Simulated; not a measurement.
# B10Lu5, a composed functional: a self-consistent calculation at fixed positions

Program: an electronic-structure code (development build), plane waves with its own PAW datasets. The cell is a slab in vacuum. It was generated, and needn't be a real material.

## Input

Lengths are in Å, energies in eV and positions fractional. Keys for the starting density, mixing and convergence are left out.

```yaml
crystal:
  lattice:
    - [3.321907, 0.0, 0.0]
    - [-1.587452, 4.643042, 0.0]
    - [0.0, 0.0, 20.384945]
  atoms:
    - { symbol: B, position: [0.088014, 0.765924, 0.070627] }
    - { symbol: B, position: [0.75769, 0.157277, 0.175432] }
    - { symbol: B, position: [0.410976, 0.530481, 0.298545] }
    - { symbol: B, position: [0.100586, 0.923603, 0.402643] }
    - { symbol: B, position: [0.764561, 0.298441, 0.522798] }
    - { symbol: B, position: [0.527816, 0.603153, 0.036486] }
    - { symbol: B, position: [0.208293, 0.034518, 0.151101] }
    - { symbol: B, position: [0.8476, 0.388663, 0.265417] }
    - { symbol: B, position: [0.584748, 0.791256, 0.373155] }
    - { symbol: B, position: [0.256547, 0.200811, 0.480348] }
    - { symbol: Lu, position: [0.825765, 0.213672, 0.0545] }
    - { symbol: Lu, position: [0.530403, 0.599679, 0.169536] }
    - { symbol: Lu, position: [0.189002, 0.98562, 0.280572] }
    - { symbol: Lu, position: [0.837372, 0.351872, 0.384891] }
    - { symbol: Lu, position: [0.478953, 0.744092, 0.500265] }
kpoints:
  mp_grid: { grid: [6, 4, 1], shift: [0.5, 0.0, 0.0] }
magnetization:
  spin_polarized: false
scf:
  occupations: { method: fermi_dirac }
  lower_state_search: "off"
hamiltonian:
  pseudopotentials: { kind: paw }
  xc: { exchange: rpbe, correlation: none }
basis:
  ecutwfc: 420
```

## Result

- Free energy: -74671.3328 eV per cell, -4978.0889 eV per atom (its zero depends on the PAW datasets)
- Energy extrapolated to zero smearing: -74671.2468 eV per cell
- Valence electrons: 155
- k-points at the start of the run: 12
- Spin: not polarised

Electrons near each atom are the smooth valence density's integral over a sphere (radii in Å: B 1.15, Lu 1.40). The spheres may overlap, only waves up to 11 Å⁻¹ are summed, and the values aren't ionic charges.

| Atom | Electrons |
|---|---|
| B 1 | 2.81 |
| B 2 | 3.03 |
| B 3 | 3.01 |
| B 4 | 3.04 |
| B 5 | 2.65 |
| B 6 | 2.70 |
| B 7 | 3.02 |
| B 8 | 2.98 |
| B 9 | 3.06 |
| B 10 | 2.87 |
| Lu 11 | 23.03 |
| Lu 12 | 23.09 |
| Lu 13 | 23.17 |
| Lu 14 | 23.20 |
| Lu 15 | 22.95 |

Long-wave Fourier components of the smooth valence density, as the integral over the cell of the density times exp(-iG·r), in electrons:

| h k l | d, Å | Re | Im |
|---|---|---|---|
| 0 0 1 | 20.385 | -15.6 | -87.0 |
| 0 0 2 | 10.193 | 13.5 | -3.61 |
| 0 0 3 | 6.795 | -10.3 | -22.5 |
| 0 0 4 | 5.096 | 12.1 | -13.8 |
| 0 1 0 | 4.643 | -4.36 | -3.08 |
| 0 1 1 | 4.527 | -3.55 | -17.0 |
| 0 1 -1 | 4.527 | 6.45 | -18.0 |
| 0 1 2 | 4.225 | 2.61 | 1.49 |
| 0 1 -2 | 4.225 | -18.0 | -9.46 |
| 0 0 5 | 4.077 | -11.6 | -6.09 |
| 0 1 3 | 3.834 | -7.73 | -23.7 |
| 0 1 -3 | 3.834 | 43.0 | -56.9 |
| 0 1 4 | 3.432 | 5.42 | -5.80 |
| 0 1 -4 | 3.432 | 44.1 | 47.7 |

This state isn't known to be the ground state.
